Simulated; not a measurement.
# ClTl, revPBE with spin-orbit coupling: a self-consistent calculation at fixed positions

Program: an electronic-structure code (development build), plane waves with its own PAW datasets. The cell is a known structure type with other elements put in, at an estimated volume. It was generated, and needn't be a real material.

## Input

Lengths are in Å, energies in eV and positions fractional. Keys for the starting density, mixing and convergence are left out.

```yaml
crystal:
  lattice:
    - [0.0, 3.038808, 3.038808]
    - [3.038808, 0.0, 3.038808]
    - [3.038808, 3.038808, 0.0]
  atoms:
    - { symbol: Cl, position: [0.0, 0.0, 0.0] }
    - { symbol: Tl, position: [0.5, 0.5, 0.5] }
kpoints:
  mp_grid: { grid: [5, 5, 5], shift: [0.0, 0.0, 0.0] }
magnetization:
  noncollinear: true
  spin_orbit: true
scf:
  occupations: { method: gaussian, width: 0.0435 }
hamiltonian:
  pseudopotentials: { kind: paw_fr }
  xc: revpbe
basis:
  ecutwfc: 420
```

## Result

- Free energy: -12574.4399 eV per cell, -6287.2200 eV per atom (its zero depends on the PAW datasets)
- Energy extrapolated to zero smearing: -12574.4399 eV per cell
- Valence electrons: 20
- k-points at the start of the run: 10
- Spin: spinor wavefunctions, with every site's spin moment under 0.01 μB

Electrons near each atom are the smooth valence density's integral over a sphere (radii in Å: Cl 1.28, Tl 1.40). The spheres may overlap, only waves up to 11 Å⁻¹ are summed, and the values aren't ionic charges.

| Atom | Electrons |
|---|---|
| Cl 1 | 6.22 |
| Tl 2 | 11.20 |

Long-wave Fourier components of the smooth valence density, as its integral over the cell times exp(-iG·r), in electrons:

| h k l | d, Å | Re | Im |
|---|---|---|---|
| 0 0 1 | 3.509 | -3.74 | 0.00 |
| 0 1 0 | 3.509 | -3.74 | 0.00 |
| 1 0 0 | 3.509 | -3.74 | 0.00 |
| 1 1 1 | 3.509 | -3.74 | 0.00 |
| 0 1 1 | 3.039 | 10.7 | 0.00 |
| 1 0 1 | 3.039 | 10.7 | 0.00 |
| 1 1 0 | 3.039 | 10.7 | 0.00 |
| 0 1 -1 | 2.149 | 6.12 | 0.00 |
| 1 0 -1 | 2.149 | 6.12 | 0.00 |
| 1 1 2 | 2.149 | 6.12 | 0.00 |
| 1 2 1 | 2.149 | 6.12 | 0.00 |
| 1 -1 0 | 2.149 | 6.12 | 0.00 |
| 2 1 1 | 2.149 | 6.12 | 0.00 |
| 0 1 2 | 1.833 | -2.24 | 0.00 |

This state isn't known to be the ground state.
